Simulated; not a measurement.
# Cl8Rb2Pd2, PBE: a self-consistent calculation at fixed positions

Program: an electronic-structure code (development build), plane waves with its own PAW datasets. The cell is a known structure type with other elements put in, then strained and with its atoms displaced. It was generated, and needn't be a real material.

## Input

Lengths are in Å, energies in eV and positions fractional. Keys for the starting density, mixing and convergence are left out.

```yaml
crystal:
  lattice:
    - [0.000878, 5.923011, -0.009692]
    - [1.351821, -2.971337, 6.129502]
    - [9.800132, 0.001453, 0.001689]
  atoms:
    - { symbol: Cl, position: [0.305306, 0.040332, 0.144741] }
    - { symbol: Cl, position: [0.762386, 0.934099, 0.361819] }
    - { symbol: Cl, position: [0.68996, 0.932537, 0.85784] }
    - { symbol: Cl, position: [0.264687, 0.094303, 0.620455] }
    - { symbol: Rb, position: [0.725236, 0.513351, 0.752353] }
    - { symbol: Rb, position: [0.281308, 0.502457, 0.282673] }
    - { symbol: Cl, position: [0.204533, 0.396003, 0.91375] }
    - { symbol: Cl, position: [0.273837, 0.5963, 0.571369] }
    - { symbol: Cl, position: [0.862692, 0.669937, 0.068235] }
    - { symbol: Cl, position: [0.697578, 0.347942, 0.427961] }
    - { symbol: Pd, position: [0.994467, 0.00693, 0.001329] }
    - { symbol: Pd, position: [0.535252, 0.062277, 0.518969] }
kpoints:
  mp_grid: { grid: [4, 3, 2], shift: [0.5, 0.0, 0.0] }
magnetization:
  spin_polarized: false
scf:
  occupations: { method: fermi_dirac }
  lower_state_search: "off"
hamiltonian:
  pseudopotentials: { kind: paw }
  xc: pbe
basis:
  ecutwfc: 420
```

## Result

- Free energy: -29122.9980 eV per cell, -2426.9165 eV per atom (its zero depends on the PAW datasets)
- Energy extrapolated to zero smearing: -29122.7665 eV per cell
- Valence electrons: 110
- k-points at the start of the run: 12
- Spin: not polarised

Electrons near each atom are the smooth valence density's integral over a sphere (radii in Å: Cl 1.28, Rb 1.40, Pd 1.40). The spheres may overlap, only waves up to 11 Å⁻¹ are summed, and the values aren't ionic charges.

| Atom | Electrons |
|---|---|
| Cl 1 | 6.18 |
| Cl 2 | 6.11 |
| Cl 3 | 6.23 |
| Cl 4 | 6.46 |
| Rb 5 | 7.44 |
| Rb 6 | 7.45 |
| Cl 7 | 6.15 |
| Cl 8 | 6.11 |
| Cl 9 | 6.36 |
| Cl 10 | 6.98 |
| Pd 11 | 17.56 |
| Pd 12 | 18.16 |

Long-wave Fourier components of the smooth valence density, as its integral over the cell times exp(-iG·r), in electrons:

| h k l | d, Å | Re | Im |
|---|---|---|---|
| 0 0 1 | 9.569 | -2.46 | 2.12 |
| 0 1 0 | 6.124 | 22.0 | -5.82 |
| 0 1 1 | 5.753 | 4.97 | 7.92 |
| 1 -1 0 | 5.339 | 6.35 | -0.61 |
| 1 0 0 | 5.325 | -3.46 | 2.41 |
| 1 -1 -1 | 4.859 | 31.5 | 2.48 |
| 1 0 1 | 4.853 | 30.0 | -3.99 |
| 0 0 2 | 4.785 | 26.8 | -0.29 |
| 0 1 -1 | 4.717 | 1.44 | 10.2 |
| 1 -1 1 | 4.488 | 35.0 | 1.38 |
| 1 0 -1 | 4.477 | 36.6 | 1.18 |
| 0 1 2 | 4.240 | 29.5 | -12.5 |
| 1 -1 -2 | 3.741 | 17.1 | -5.68 |
| 1 0 2 | 3.740 | -10.6 | 3.30 |

This state isn't known to be the ground state.
